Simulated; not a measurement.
# SnTiFe2In2Br4, a composed functional: a self-consistent calculation at fixed positions

Program: an electronic-structure code (development build), plane waves with its own PAW datasets. The cell is a stack of two films. It was generated, and needn't be a real material.

## Input

Lengths are in Å, energies in eV and positions fractional. Keys for the starting density, mixing and convergence are left out.

```yaml
crystal:
  lattice:
    - [4.078523, 0.035112, -0.025135]
    - [-1.139127, -4.018974, 0.024358]
    - [-0.098207, -0.069136, 15.978947]
  atoms:
    - { symbol: Sn, position: [0.60184, 0.7888, 0.091206] }
    - { symbol: Ti, position: [0.245591, 0.113225, 0.205982] }
    - { symbol: Fe, position: [0.901154, 0.440581, 0.145388] }
    - { symbol: Fe, position: [0.253532, 0.10347, 0.034194] }
    - { symbol: In, position: [0.967064, 0.120897, 0.80825] }
    - { symbol: In, position: [0.433353, 0.594344, 0.433231] }
    - { symbol: Br, position: [0.45103, 0.285328, 0.902425] }
    - { symbol: Br, position: [0.938523, 0.42753, 0.53126] }
    - { symbol: Br, position: [0.954649, 0.780899, 0.33369] }
    - { symbol: Br, position: [0.439827, 0.939891, 0.704621] }
kpoints:
  mp_grid: { grid: [5, 5, 2], shift: [0.0, 0.5, 0.0] }
magnetization:
  spin_polarized: false
scf:
  occupations: { method: fermi_dirac }
  lower_state_search: "off"
hamiltonian:
  pseudopotentials: { kind: paw }
  xc:
    exchange: { pbe: { weight: 1.0, kappa: 1.253, mu: 0.2556 } }
    correlation: { pbe: { weight: 1.0, beta: 0.0796 } }
basis:
  ecutwfc: 420
```

## Result

- Free energy: -40038.2878 eV per cell, -4003.8288 eV per atom (its zero depends on the PAW datasets)
- Energy extrapolated to zero smearing: -40038.0838 eV per cell
- Valence electrons: 112
- k-points at the start of the run: 26
- Spin: not polarised

Electrons near each atom are the smooth valence density's integral over a sphere (radii in Å: Sn 1.40, Ti 1.40, Fe 1.40, In 1.40, Br 1.40). The spheres may overlap, only waves up to 11 Å⁻¹ are summed, and the values aren't ionic charges.

| Atom | Electrons |
|---|---|
| Sn 1 | 12.53 |
| Ti 2 | 10.76 |
| Fe 3 | 15.72 |
| Fe 4 | 15.67 |
| In 5 | 11.47 |
| In 6 | 11.48 |
| Br 7 | 6.29 |
| Br 8 | 6.16 |
| Br 9 | 6.20 |
| Br 10 | 6.10 |

Long-wave Fourier components of the smooth valence density, as its integral over the cell times exp(-iG·r), in electrons:

| h k l | d, Å | Re | Im |
|---|---|---|---|
| 0 0 1 | 15.978 | 26.3 | -22.0 |
| 0 0 2 | 7.989 | 4.53 | -16.5 |
| 0 0 3 | 5.326 | -20.0 | -29.2 |
| 0 1 0 | 4.009 | 6.33 | -10.1 |
| 0 0 4 | 3.994 | -6.40 | -3.21 |
| 1 0 0 | 3.914 | 3.24 | -10.0 |
| 0 1 1 | 3.896 | 24.2 | -4.10 |
| 0 1 -1 | 3.881 | 10.3 | -25.6 |
| 1 0 -1 | 3.810 | 4.63 | -2.86 |
| 1 0 1 | 3.793 | 0.28 | -5.35 |
| 0 1 2 | 3.595 | -10.1 | 4.29 |
| 0 1 -2 | 3.571 | -7.01 | 4.54 |
| 1 0 -2 | 3.528 | -18.1 | -3.09 |
| 1 0 2 | 3.502 | -10.3 | -8.98 |

This state isn't known to be the ground state.
